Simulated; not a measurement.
# Sr4Zn4As6, PBE: a self-consistent calculation at fixed positions

Program: an electronic-structure code (development build), plane waves with its own PAW datasets. The cell is strained, with displaced atoms. It was generated, and needn't be a real material.

## Input

Lengths are in Å, energies in eV and positions fractional. Keys for the starting density, mixing and convergence are left out.

```yaml
crystal:
  lattice:
    - [-0.018579, 4.307203, 0.097197]
    - [7.970782, -2.188826, 0.05234]
    - [-1.144248, 1.938972, -9.891611]
  atoms:
    - { symbol: Sr, position: [0.278808, 0.871658, 0.332824] }
    - { symbol: Sr, position: [0.740157, 0.136831, 0.664437] }
    - { symbol: Sr, position: [0.390655, 0.733784, 0.951543] }
    - { symbol: Sr, position: [0.621703, 0.256456, 0.036396] }
    - { symbol: Zn, position: [0.046254, 0.762362, 0.680278] }
    - { symbol: Zn, position: [0.961217, 0.24811, 0.31574] }
    - { symbol: Zn, position: [0.407679, 0.46689, 0.648198] }
    - { symbol: Zn, position: [0.583781, 0.518646, 0.346922] }
    - { symbol: As, position: [0.074806, 0.024102, 0.879894] }
    - { symbol: As, position: [0.920773, 0.971205, 0.122847] }
    - { symbol: As, position: [0.129917, 0.497142, 0.206083] }
    - { symbol: As, position: [0.857146, 0.509018, 0.804483] }
    - { symbol: As, position: [0.376008, 0.242175, 0.460651] }
    - { symbol: As, position: [0.611096, 0.763869, 0.544935] }
kpoints:
  mp_grid: { grid: [5, 3, 2], shift: [0.5, 0.5, 0.0] }
magnetization:
  spin_polarized: false
scf:
  occupations: { method: fermi_dirac }
  lower_state_search: "off"
hamiltonian:
  pseudopotentials: { kind: paw }
  xc: pbe
basis:
  ecutwfc: 420
```

## Result

- Free energy: -56600.5240 eV per cell, -4042.8946 eV per atom (its zero depends on the PAW datasets)
- Energy extrapolated to zero smearing: -56600.5172 eV per cell
- Valence electrons: 178
- k-points at the start of the run: 16
- Spin: not polarised

Electrons near each atom are the smooth valence density's integral over a sphere (radii in Å: Sr 1.40, Zn 1.40, As 1.40). The spheres may overlap, only waves up to 11 Å⁻¹ are summed, and the values aren't ionic charges.

| Atom | Electrons |
|---|---|
| Sr 1 | 8.08 |
| Sr 2 | 8.07 |
| Sr 3 | 8.06 |
| Sr 4 | 8.06 |
| Zn 5 | 11.28 |
| Zn 6 | 11.30 |
| Zn 7 | 11.24 |
| Zn 8 | 11.25 |
| As 9 | 14.11 |
| As 10 | 14.08 |
| As 11 | 14.21 |
| As 12 | 14.17 |
| As 13 | 14.23 |
| As 14 | 14.18 |

Long-wave Fourier components of the smooth valence density, as its integral over the cell times exp(-iG·r), in electrons:

| h k l | d, Å | Re | Im |
|---|---|---|---|
| 0 0 1 | 9.918 | -12.8 | 0.29 |
| 0 1 0 | 7.898 | -9.28 | -0.46 |
| 0 1 -1 | 6.598 | 30.9 | 0.23 |
| 0 1 1 | 5.830 | -0.89 | 1.81 |
| 0 0 2 | 4.959 | -12.5 | 0.88 |
| 0 1 -2 | 4.461 | 10.5 | 1.29 |
| 1 0 0 | 4.114 | 10.5 | -0.20 |
| 1 -1 0 | 4.087 | 18.3 | 0.47 |
| 1 -1 1 | 4.070 | 7.02 | 0.15 |
| 1 0 1 | 3.990 | 21.3 | 1.60 |
| 0 1 2 | 3.979 | 35.1 | -2.86 |
| 0 2 0 | 3.949 | 8.35 | 2.85 |
| 0 2 -1 | 3.840 | 21.5 | -0.93 |
| 1 0 -1 | 3.634 | 37.9 | 3.39 |

This state isn't known to be the ground state.
